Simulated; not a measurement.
# Y4Ge7Rh8, a composed functional: a self-consistent calculation at fixed positions

Program: an electronic-structure code (development build), plane waves with its own PAW datasets. The cell is a crystal's, with a point defect. It was generated, and needn't be a real material.

## Input

Lengths are in Å, energies in eV and positions fractional. Keys for the starting density, mixing and convergence are left out.

```yaml
crystal:
  lattice:
    - [-2.115243, 2.076279, 5.138464]
    - [8.325715, 0.031701, -0.067114]
    - [0.031701, 8.384484, -0.019161]
  atoms:
    - { symbol: "Y", position: [0.988005, 0.003327, 0.981899] }
    - { symbol: "Y", position: [0.002069, 0.508741, 0.995344] }
    - { symbol: "Y", position: [0.997797, 0.986211, 0.508917] }
    - { symbol: "Y", position: [0.984599, 0.511199, 0.506709] }
    - { symbol: Ge, position: [0.764651, 0.195407, 0.315739] }
    - { symbol: Ge, position: [0.788904, 0.697041, 0.286259] }
    - { symbol: Ge, position: [0.770814, 0.173313, 0.803468] }
    - { symbol: Ge, position: [0.763506, 0.694406, 0.808462] }
    - { symbol: Ge, position: [0.235136, 0.787174, 0.176017] }
    - { symbol: Ge, position: [0.232039, 0.304522, 0.668106] }
    - { symbol: Ge, position: [0.213524, 0.811577, 0.699391] }
    - { symbol: Rh, position: [0.487598, 0.139952, 0.632536] }
    - { symbol: Rh, position: [0.508302, 0.632995, 0.61019] }
    - { symbol: Rh, position: [0.513276, 0.140497, 0.117999] }
    - { symbol: Rh, position: [0.496017, 0.631757, 0.118391] }
    - { symbol: Rh, position: [0.520974, 0.385791, 0.885618] }
    - { symbol: Rh, position: [0.523598, 0.914734, 0.867013] }
    - { symbol: Rh, position: [0.499174, 0.362489, 0.362038] }
    - { symbol: Rh, position: [0.498071, 0.868181, 0.394371] }
kpoints:
  mp_grid: { grid: [4, 3, 3], shift: [0.0, 0.0, 0.5] }
magnetization:
  spin_polarized: false
scf:
  occupations: { method: fermi_dirac }
  lower_state_search: "off"
hamiltonian:
  pseudopotentials: { kind: paw }
  xc: { exchange: { b88: 0.43, rpw86: 0.57 }, correlation: pbe }
basis:
  ecutwfc: 420
```

## Result

- Free energy: -97219.3970 eV per cell, -5116.8104 eV per atom (its zero depends on the PAW datasets)
- Energy extrapolated to zero smearing: -97219.2141 eV per cell
- Valence electrons: 278
- k-points at the start of the run: 19
- Spin: not polarised

Electrons near each atom are the smooth valence density's integral over a sphere (radii in Å: Y 1.40, Ge 1.40, Rh 1.40). The spheres may overlap, only waves up to 11 Å⁻¹ are summed, and the values aren't ionic charges.

| Atom | Electrons |
|---|---|
| Y 1 | 8.81 |
| Y 2 | 8.80 |
| Y 3 | 8.80 |
| Y 4 | 8.80 |
| Ge 5 | 13.16 |
| Ge 6 | 13.32 |
| Ge 7 | 13.91 |
| Ge 8 | 13.46 |
| Ge 9 | 13.41 |
| Ge 10 | 13.41 |
| Ge 11 | 13.38 |
| Rh 12 | 16.46 |
| Rh 13 | 16.35 |
| Rh 14 | 16.24 |
| Rh 15 | 16.37 |
| Rh 16 | 16.19 |
| Rh 17 | 16.68 |
| Rh 18 | 16.31 |
| Rh 19 | 16.31 |

Long-wave Fourier components of the smooth valence density, as its integral over the cell times exp(-iG·r), in electrons:

| h k l | d, Å | Re | Im |
|---|---|---|---|
| 0 0 1 | 7.773 | -3.58 | 15.0 |
| 0 1 0 | 7.670 | 6.17 | 11.3 |
| 0 1 1 | 5.930 | 11.1 | 9.45 |
| 1 -1 0 | 5.325 | -10.9 | -10.1 |
| 1 0 1 | 5.286 | 7.22 | 11.4 |
| 1 0 0 | 5.126 | -70.6 | 17.6 |
| 1 -1 1 | 5.122 | -9.99 | 7.16 |
| 0 1 -1 | 5.086 | -9.13 | -0.65 |
| 1 -1 -1 | 3.906 | -2.03 | -11.5 |
| 0 0 2 | 3.886 | -23.8 | 2.51 |
| 1 -2 0 | 3.878 | -25.2 | -2.79 |
| 1 0 2 | 3.874 | -40.8 | -10.1 |
| 1 1 1 | 3.850 | 6.54 | -8.48 |
| 0 2 0 | 3.835 | -33.8 | -12.2 |

This state isn't known to be the ground state.
